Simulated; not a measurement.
# In2Se6Mn2, PBE +U: a self-consistent calculation at fixed positions

Program: an electronic-structure code (development build), plane waves with its own PAW datasets. The cell is a known structure type with other elements put in, at an estimated volume. It was generated, and needn't be a real material.

## Input

Lengths are in Å, energies in eV and positions fractional. Keys for the starting density, mixing and convergence are left out.

```yaml
crystal:
  lattice:
    - [3.97865629, 0.0, 0.0]
    - [1.98932815, -6.31536681, 0.0]
    - [0.0, 0.0, -9.16905447]
  atoms:
    - { symbol: In, position: [0.74907, 0.50186, 0.75] }
    - { symbol: In, position: [0.25093, 0.49814, 0.25] }
    - { symbol: Se, position: [0.08274, 0.83452, 0.75] }
    - { symbol: Se, position: [0.91726, 0.16548, 0.25] }
    - { symbol: Mn, position: [0.0, 0.0, 0.0] }
    - { symbol: Mn, position: [0.0, 0.0, 0.5] }
    - { symbol: Se, position: [0.35502, 0.28996, 0.94136] }
    - { symbol: Se, position: [0.64498, 0.71004, 0.44136] }
    - { symbol: Se, position: [0.64498, 0.71004, 0.05864] }
    - { symbol: Se, position: [0.35502, 0.28996, 0.55864] }
kpoints:
  mp_grid: { grid: [5, 3, 2], shift: [0.0, 0.5, 0.0] }
magnetization:
  spin_polarized: false
scf:
  occupations: { method: fermi_dirac }
hamiltonian:
  pseudopotentials: { kind: paw }
  xc: pbe
  hubbard:
    projectors: all-electron-ortho-atomic
    sites: [{ species: Mn, l: d, u_eff: 3.92 }]
basis:
  ecutwfc: 420
```

## Result

- Free energy: -51800.5875 eV per cell, -5180.0588 eV per atom (its zero depends on the PAW datasets)
- Energy extrapolated to zero smearing: -51800.5043 eV per cell
- Valence electrons: 152
- k-points at the start of the run: 16
- Spin: not polarised

Electrons near each atom are the smooth valence density's integral over a sphere (radii in Å: In 1.40, Se 1.40, Mn 1.40). The spheres may overlap, only waves up to 11 Å⁻¹ are summed, and the values aren't ionic charges.

| Atom | Electrons |
|---|---|
| In 1 | 11.22 |
| In 2 | 11.22 |
| Se 3 | 14.97 |
| Se 4 | 14.97 |
| Mn 5 | 14.08 |
| Mn 6 | 14.08 |
| Se 7 | 14.85 |
| Se 8 | 14.85 |
| Se 9 | 14.85 |
| Se 10 | 14.85 |

Eigenvalues of the Hubbard occupation matrices (for one spin):

- Mn 5 3d: 0.12 0.29 0.46 0.97 0.98
- Mn 6 3d: 0.12 0.29 0.46 0.97 0.98

Long-wave Fourier components of the smooth valence density, as its integral over the cell times exp(-iG·r), in electrons:

| h k l | d, Å | Re | Im |
|---|---|---|---|
| 0 1 0 | 6.315 | 5.13 | 0.00 |
| 0 1 1 | 5.201 | -4.81 | 0.00 |
| 0 1 -1 | 5.201 | 4.81 | 0.00 |
| 0 0 2 | 4.585 | 18.1 | 0.00 |
| 1 1 0 | 3.795 | 14.3 | 0.00 |
| 1 0 0 | 3.795 | 14.3 | 0.00 |
| 0 1 2 | 3.710 | 19.1 | 0.00 |
| 0 1 -2 | 3.710 | 19.1 | 0.00 |
| 1 1 1 | 3.506 | -8.52 | 0.00 |
| 1 1 -1 | 3.506 | 8.52 | 0.00 |
| 1 0 1 | 3.506 | 8.45 | 0.00 |
| 1 0 -1 | 3.506 | -8.45 | 0.00 |
| 0 2 0 | 3.158 | -13.4 | 0.00 |
| 0 2 1 | 2.986 | -26.0 | 0.00 |

This state isn't known to be the ground state.
